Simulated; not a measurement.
# GeBr2, PBE with spin-orbit coupling: a self-consistent calculation at fixed positions

Program: an electronic-structure code (development build), plane waves with its own PAW datasets. The cell is a known structure type with other elements put in, at an estimated volume, with no exact symmetry. It was generated, and needn't be a real material.

## Input

Lengths are in Å, energies in eV and positions fractional. Keys for the starting density, mixing and convergence are left out.

```yaml
crystal:
  lattice:
    - [3.82412979, 0.0895236, -0.048292]
    - [-1.83453462, 3.26325024, 0.10990059]
    - [-0.07934497, 0.16269626, 5.97683863]
  atoms:
    - { symbol: Ge, position: [0.051958, 0.959917, 0.995356] }
    - { symbol: Br, position: [0.265134, 0.647123, 0.214255] }
    - { symbol: Br, position: [0.625468, 0.399961, 0.789953] }
kpoints:
  mp_grid: { grid: [5, 5, 3], shift: [0.0, 0.5, 0.5] }
magnetization:
  noncollinear: true
  spin_orbit: true
scf:
  occupations: { method: fermi_dirac, width: 0.0226 }
hamiltonian:
  pseudopotentials: { kind: paw_fr }
  xc: pbe
basis:
  ecutwfc: 420
```

## Result

- Free energy: -9861.3319 eV per cell, -3287.1106 eV per atom (its zero depends on the PAW datasets)
- Energy extrapolated to zero smearing: -9861.3319 eV per cell
- Valence electrons: 28
- k-points at the start of the run: 38
- Spin: spinor wavefunctions, with every site's spin moment under 0.01 μB

Electrons near each atom are the smooth valence density's integral over a sphere (radii in Å: Ge 1.40, Br 1.40). The spheres may overlap, only waves up to 11 Å⁻¹ are summed, and the values aren't ionic charges.

| Atom | Electrons |
|---|---|
| Ge 1 | 13.41 |
| Br 2 | 6.39 |
| Br 3 | 6.28 |

Long-wave Fourier components of the smooth valence density, as its integral over the cell times exp(-iG·r), in electrons:

| h k l | d, Å | Re | Im |
|---|---|---|---|
| 0 0 1 | 5.969 | 15.0 | 0.34 |
| 1 0 0 | 3.377 | 6.94 | -4.18 |
| 0 1 0 | 3.302 | 5.11 | 3.18 |
| 1 -1 0 | 3.240 | 6.46 | -6.36 |
| 0 0 2 | 2.985 | 4.64 | 0.68 |
| 0 1 1 | 2.958 | 12.0 | 2.11 |
| 1 0 1 | 2.943 | 4.04 | -4.54 |
| 1 0 -1 | 2.936 | 13.0 | -1.73 |
| 1 -1 -1 | 2.909 | 3.19 | -7.95 |
| 0 1 -1 | 2.825 | 4.80 | 2.63 |
| 1 -1 1 | 2.789 | 11.5 | -2.74 |
| 0 1 2 | 2.276 | 10.4 | 1.97 |
| 1 -1 -2 | 2.252 | 6.14 | -4.97 |
| 1 0 2 | 2.240 | 7.57 | -2.13 |

This state isn't known to be the ground state.
